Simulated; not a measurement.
# Cu2Te2, r2SCAN: a self-consistent calculation at fixed positions

Program: an electronic-structure code (development build), plane waves with its own PAW datasets. The cell matches entry 1526237 of the Crystallography Open Database, at 0.985 times its volume per atom.

## Input

Lengths are in Å, energies in eV and positions fractional. Keys for the starting density, mixing and convergence are left out.

```yaml
crystal:
  lattice:
    - [3.13891138, 0.0, 0.0]
    - [0.0, 4.07113323, 0.0]
    - [0.0, 0.0, 6.92052853]
  atoms:
    - { symbol: Cu, position: [0.25, 0.75, 0.4527] }
    - { symbol: Cu, position: [0.75, 0.25, 0.5473] }
    - { symbol: Te, position: [0.25, 0.25, 0.2213] }
    - { symbol: Te, position: [0.75, 0.75, 0.7787] }
kpoints:
  mp_grid: { grid: [6, 5, 3], shift: [0.0, 0.5, 0.0] }
magnetization:
  spin_polarized: false
scf:
  occupations: { method: fermi_dirac }
  lower_state_search: "off"
hamiltonian:
  pseudopotentials: { kind: paw }
  xc: r2scan
basis:
  ecutwfc: 500
```

## Result

- Free energy: -27252.2659 eV per cell, -6813.0665 eV per atom (its zero depends on the PAW datasets)
- Energy extrapolated to zero smearing: -27252.2363 eV per cell
- Valence electrons: 70
- k-points at the start of the run: 24
- Spin: not polarised

Electrons near each atom are the smooth valence density's integral over a sphere (radii in Å: Cu 1.40, Te 1.40). The spheres may overlap, only waves up to 11 Å⁻¹ are summed, and the values aren't ionic charges.

| Atom | Electrons |
|---|---|
| Cu 1 | 18.64 |
| Cu 2 | 18.64 |
| Te 3 | 14.12 |
| Te 4 | 14.12 |

Long-wave Fourier components of the smooth valence density, as its integral over the cell times exp(-iG·r), in electrons:

| h k l | d, Å | Re | Im |
|---|---|---|---|
| 0 0 1 | 6.920 | -29.2 | 0.00 |
| 0 1 1 | 3.509 | -11.6 | 0.00 |
| 0 1 -1 | 3.509 | 11.6 | 0.00 |
| 0 0 2 | 3.460 | 5.98 | 0.00 |
| 1 0 1 | 2.859 | -26.1 | 0.00 |
| 1 0 -1 | 2.859 | 26.1 | 0.00 |
| 0 1 2 | 2.637 | -21.1 | 0.00 |
| 0 1 -2 | 2.637 | 21.1 | 0.00 |
| 1 1 0 | 2.486 | 10.8 | 0.00 |
| 1 -1 0 | 2.486 | -10.8 | 0.00 |
| 1 1 1 | 2.340 | -27.0 | 0.00 |
| 1 1 -1 | 2.340 | -27.0 | 0.00 |
| 1 -1 1 | 2.340 | 27.0 | 0.00 |
| 1 -1 -1 | 2.340 | 27.0 | 0.00 |

This state isn't known to be the ground state.
